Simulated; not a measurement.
# Ba2VO3, PBE0: a self-consistent calculation at fixed positions

Program: an electronic-structure code (development build), plane waves with its own PAW datasets. The cell is a known structure type with other elements put in, at an estimated volume. It was generated, and needn't be a real material.

## Input

Lengths are in Å, energies in eV and positions fractional. Keys for the starting density, mixing and convergence are left out.

```yaml
crystal:
  lattice:
    - [0.0, 0.0, 3.885506]
    - [0.0, -4.13244, 0.0]
    - [6.753197, 2.06622, -1.942753]
  atoms:
    - { symbol: Ba, position: [0.3539, 0.3539, 0.7078] }
    - { symbol: Ba, position: [0.6461, 0.6461, 0.2922] }
    - { symbol: V, position: [0.0, 0.0, 0.0], spin: 2.0 }
    - { symbol: O, position: [0.0, 0.5, 0.0] }
    - { symbol: O, position: [0.1519, 0.1519, 0.3038] }
    - { symbol: O, position: [0.8481, 0.8481, 0.6962] }
kpoints:
  mp_grid: { grid: [5, 5, 3], shift: [0, 0, 0] }
magnetization:
  spin_polarized: true
scf:
  occupations: { method: gaussian, width: 0.0412 }
hamiltonian:
  pseudopotentials: { kind: paw }
  xc: pbe0
basis:
  ecutwfc: 420
```

## Result

- Free energy: -16527.1270 eV per cell, -2754.5212 eV per atom (its zero depends on the PAW datasets)
- Energy extrapolated to zero smearing: -16527.1270 eV per cell
- Valence electrons: 51
- k-points at the start of the run: 38
- Spin: collinear
- Total spin moment of the cell: about 3.0 μB

Electrons near each atom are the smooth valence density's integral over a sphere (radii in Å: Ba 1.40, V 1.40, O 0.95). The spheres may overlap, only waves up to 11 Å⁻¹ are summed, and the values aren't ionic charges. The spin moments are the program's own, from other spheres that don't overlap.

| Atom | Electrons | Spin moment, μB |
|---|---|---|
| Ba 1 | 7.40 | 0.02 |
| Ba 2 | 7.40 | 0.02 |
| V 3 | 12.28 | 1.89 |
| O 4 | 5.72 | 0.00 |
| O 5 | 5.66 | 0.00 |
| O 6 | 5.66 | 0.00 |

Long-wave Fourier components of the smooth valence density, as its integral over the cell times exp(-iG·r), in electrons:

| h k l | d, Å | Re | Im |
|---|---|---|---|
| 0 0 1 | 6.753 | 9.50 | 0.00 |
| 0 1 0 | 3.952 | 4.32 | 0.00 |
| 0 1 -1 | 3.952 | 4.32 | 0.00 |
| 1 0 0 | 3.734 | 14.7 | 0.00 |
| 1 0 -1 | 3.734 | 14.7 | 0.00 |
| 0 0 2 | 3.377 | -1.19 | 0.00 |
| 0 1 1 | 3.044 | 1.37 | 0.00 |
| 0 1 -2 | 3.044 | 1.37 | 0.00 |
| 1 0 1 | 2.942 | 10.1 | 0.00 |
| 1 0 -2 | 2.942 | 10.1 | 0.00 |
| 1 1 -1 | 2.831 | 18.6 | 0.00 |
| 1 -1 0 | 2.831 | 18.6 | 0.00 |
| 1 1 0 | 2.611 | -0.82 | 0.00 |
| 1 1 -2 | 2.611 | -0.82 | 0.00 |

This state isn't known to be the ground state. A hybrid can settle in a wrong state on a partly filled d or f shell, so these values are doubtful.
